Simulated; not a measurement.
# Ag2Sn2La2, a composed functional: a self-consistent calculation at fixed positions

Program: an electronic-structure code (development build), plane waves with its own PAW datasets. The cell is a known structure type with other elements put in, at an estimated volume. It was generated, and needn't be a real material.

## Input

Lengths are in Å, energies in eV and positions fractional. Keys for the starting density, mixing and convergence are left out.

```yaml
crystal:
  lattice:
    - [4.836884, 0.0, 0.0]
    - [0.0, 4.836884, 0.0]
    - [0.0, 0.0, 8.038806]
  atoms:
    - { symbol: Ag, position: [0.0, 0.0, 0.0] }
    - { symbol: Ag, position: [0.5, 0.5, 0.0] }
    - { symbol: Sn, position: [0.0, 0.5, 0.667] }
    - { symbol: Sn, position: [0.5, 0.0, 0.333] }
    - { symbol: La, position: [0.0, 0.5, 0.206] }
    - { symbol: La, position: [0.5, 0.0, 0.794] }
kpoints:
  mp_grid: { grid: [4, 4, 3], shift: [0.0, 0.0, 0.5] }
magnetization:
  spin_polarized: false
scf:
  occupations: { method: fermi_dirac, width: 0.0568 }
  lower_state_search: "off"
hamiltonian:
  pseudopotentials: { kind: paw }
  xc: { exchange: r2scan, correlation: pbe }
basis:
  ecutwfc: 500
```

## Result

- Free energy: -39811.4575 eV per cell, -6635.2429 eV per atom (its zero depends on the PAW datasets)
- Energy extrapolated to zero smearing: -39811.4276 eV per cell
- Valence electrons: 88
- k-points at the start of the run: 12
- Spin: not polarised

Electrons near each atom are the smooth valence density's integral over a sphere (radii in Å: Ag 1.40, Sn 1.40, La 1.40). The spheres may overlap, only waves up to 11 Å⁻¹ are summed, and the values aren't ionic charges.

| Atom | Electrons |
|---|---|
| Ag 1 | 18.16 |
| Ag 2 | 18.16 |
| Sn 3 | 12.07 |
| Sn 4 | 12.07 |
| La 5 | 8.19 |
| La 6 | 8.19 |

Long-wave Fourier components of the smooth valence density, as the integral over the cell of the density times exp(-iG·r), in electrons:

| h k l | d, Å | Re | Im |
|---|---|---|---|
| 0 0 1 | 8.039 | 28.0 | 0.00 |
| 0 1 1 | 4.144 | 0.00 | -6.15 |
| 0 1 -1 | 4.144 | 0.00 | 6.15 |
| 1 0 1 | 4.144 | 0.00 | 6.15 |
| 1 0 -1 | 4.144 | 0.00 | -6.15 |
| 0 0 2 | 4.019 | 9.68 | 0.00 |
| 1 1 0 | 3.420 | 0.09 | 0.00 |
| 1 -1 0 | 3.420 | 0.09 | 0.00 |
| 1 1 1 | 3.147 | 32.1 | 0.00 |
| 1 1 -1 | 3.147 | 32.1 | 0.00 |
| 1 -1 1 | 3.147 | 32.1 | 0.00 |
| 1 -1 -1 | 3.147 | 32.1 | 0.00 |
| 0 1 2 | 3.091 | 0.00 | 18.8 |
| 0 1 -2 | 3.091 | 0.00 | -18.8 |

This state isn't known to be the ground state.
